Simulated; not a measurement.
# MgSe2, PBE0 with spin-orbit coupling: a self-consistent calculation at fixed positions

Program: an electronic-structure code (development build), plane waves with its own PAW datasets. The cell is a crystal's, with a point defect. It was generated, and needn't be a real material.

## Input

Lengths are in Å, energies in eV and positions fractional. Keys for the starting density, mixing and convergence are left out.

```yaml
crystal:
  lattice:
    - [-0.010441, 3.24635, 3.257631]
    - [3.265801, 0.001261, 3.245929]
    - [3.264303, 3.23315, 0.002759]
  atoms:
    - { symbol: Mg, position: [0.00343, 0.934134, 0.08022] }
    - { symbol: Se, position: [0.532235, 0.544081, 0.444153] }
    - { symbol: Se, position: [0.177487, 0.342248, 0.260253] }
kpoints:
  mp_grid: { grid: [3, 3, 3], shift: [0, 0, 0] }
magnetization:
  noncollinear: true
  spin_orbit: true
scf:
  occupations: { method: fermi_dirac }
hamiltonian:
  pseudopotentials: { kind: paw_fr }
  xc: pbe0
basis:
  ecutwfc: 420
```

## Result

The hybrid ran on the mesh above. Its free energy and density were then corrected to a 5×5×5 mesh, by adding the change that a PBE run showed between the two meshes.

- Free energy: -12862.9628 eV per cell, -4287.6543 eV per atom (its zero depends on the PAW datasets)
- Valence electrons: 42
- k-points at the start of the run: 14
- Spin: spinor wavefunctions, with every site's spin moment under 0.01 μB

Electrons near each atom are the smooth valence density's integral over a sphere (radii in Å: Mg 1.40, Se 1.40). The spheres may overlap, only waves up to 11 Å⁻¹ are summed, and the values aren't ionic charges.

| Atom | Electrons |
|---|---|
| Mg 1 | 8.96 |
| Se 2 | 14.98 |
| Se 3 | 15.13 |

Long-wave Fourier components of the smooth valence density, as its integral over the cell times exp(-iG·r), in electrons:

| h k l | d, Å | Re | Im |
|---|---|---|---|
| 1 0 0 | 3.770 | 0.94 | -8.83 |
| 1 1 1 | 3.754 | -2.31 | 12.8 |
| 0 1 0 | 3.752 | -11.7 | -3.77 |
| 0 0 1 | 3.750 | -5.64 | -20.3 |
| 0 1 1 | 3.270 | 9.57 | 7.22 |
| 1 1 0 | 3.250 | 5.42 | -1.07 |
| 1 0 1 | 3.239 | 6.98 | -6.40 |
| 1 0 -1 | 2.308 | 21.0 | 2.68 |
| 1 -1 0 | 2.305 | 19.1 | 5.73 |
| 1 2 1 | 2.302 | 20.2 | -7.69 |
| 2 1 1 | 2.300 | 23.5 | -1.37 |
| 1 1 2 | 2.297 | 22.2 | -3.91 |
| 0 1 -1 | 2.289 | 18.3 | -4.41 |
| 1 -1 -1 | 1.974 | -8.62 | 5.91 |

This state isn't known to be the ground state.
